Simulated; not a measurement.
# Si2ErPd2, PBE: a self-consistent calculation at fixed positions

Program: an electronic-structure code (development build), plane waves with its own PAW datasets. The cell is strained, with displaced atoms. It was generated, and needn't be a real material.

## Input

Lengths are in Å, energies in eV and positions fractional. Keys for the starting density, mixing and convergence are left out.

```yaml
crystal:
  lattice:
    - [0.006662, 4.056877, 0.118633]
    - [4.104473, 0.006662, -0.017884]
    - [2.077209, 1.888213, -4.736275]
  atoms:
    - { symbol: Si, position: [0.390679, 0.389932, 0.236223] }
    - { symbol: Si, position: [0.662068, 0.569985, 0.790924] }
    - { symbol: Er, position: [0.974214, 0.897346, 0.028065] }
    - { symbol: Pd, position: [0.803618, 0.278892, 0.494874] }
    - { symbol: Pd, position: [0.306555, 0.750522, 0.464917] }
kpoints:
  mp_grid: { grid: [5, 5, 4], shift: [0.5, 0.5, 0.0] }
magnetization:
  spin_polarized: false
scf:
  occupations: { method: fermi_dirac }
  lower_state_search: "off"
hamiltonian:
  pseudopotentials: { kind: paw }
  xc: pbe
basis:
  ecutwfc: 420
```

## Result

- Free energy: -27306.2386 eV per cell, -5461.2477 eV per atom (its zero depends on the PAW datasets)
- Energy extrapolated to zero smearing: -27305.9512 eV per cell
- Valence electrons: 66
- k-points at the start of the run: 51
- Spin: not polarised

Electrons near each atom are the smooth valence density's integral over a sphere (radii in Å: Si 1.40, Er 1.40, Pd 1.40). The spheres may overlap, only waves up to 11 Å⁻¹ are summed, and the values aren't ionic charges.

| Atom | Electrons |
|---|---|
| Si 1 | 4.26 |
| Si 2 | 3.83 |
| Er 3 | 20.17 |
| Pd 4 | 17.72 |
| Pd 5 | 17.69 |

Long-wave Fourier components of the smooth valence density, as the integral over the cell of the density times exp(-iG·r), in electrons:

| h k l | d, Å | Re | Im |
|---|---|---|---|
| 0 0 1 | 4.780 | -10.8 | -7.07 |
| 1 0 0 | 3.812 | 13.8 | 3.20 |
| 0 1 1 | 3.784 | 17.3 | 7.60 |
| 0 1 0 | 3.759 | 7.72 | 9.83 |
| 1 0 1 | 3.654 | 11.2 | 1.03 |
| 1 1 1 | 2.889 | -7.81 | 15.0 |
| 1 -1 0 | 2.878 | -7.39 | -1.47 |
| 1 0 -1 | 2.580 | 14.9 | 3.32 |
| 0 1 2 | 2.528 | 7.53 | 2.80 |
| 1 -1 -1 | 2.520 | 30.1 | -11.1 |
| 1 1 0 | 2.513 | 26.8 | 0.83 |
| 0 1 -1 | 2.506 | 8.90 | 9.43 |
| 1 0 2 | 2.436 | 15.9 | -2.73 |
| 1 1 2 | 2.434 | 29.4 | 1.97 |

This state isn't known to be the ground state. Spin polarisation was switched off, and a magnetic state may lie much lower.
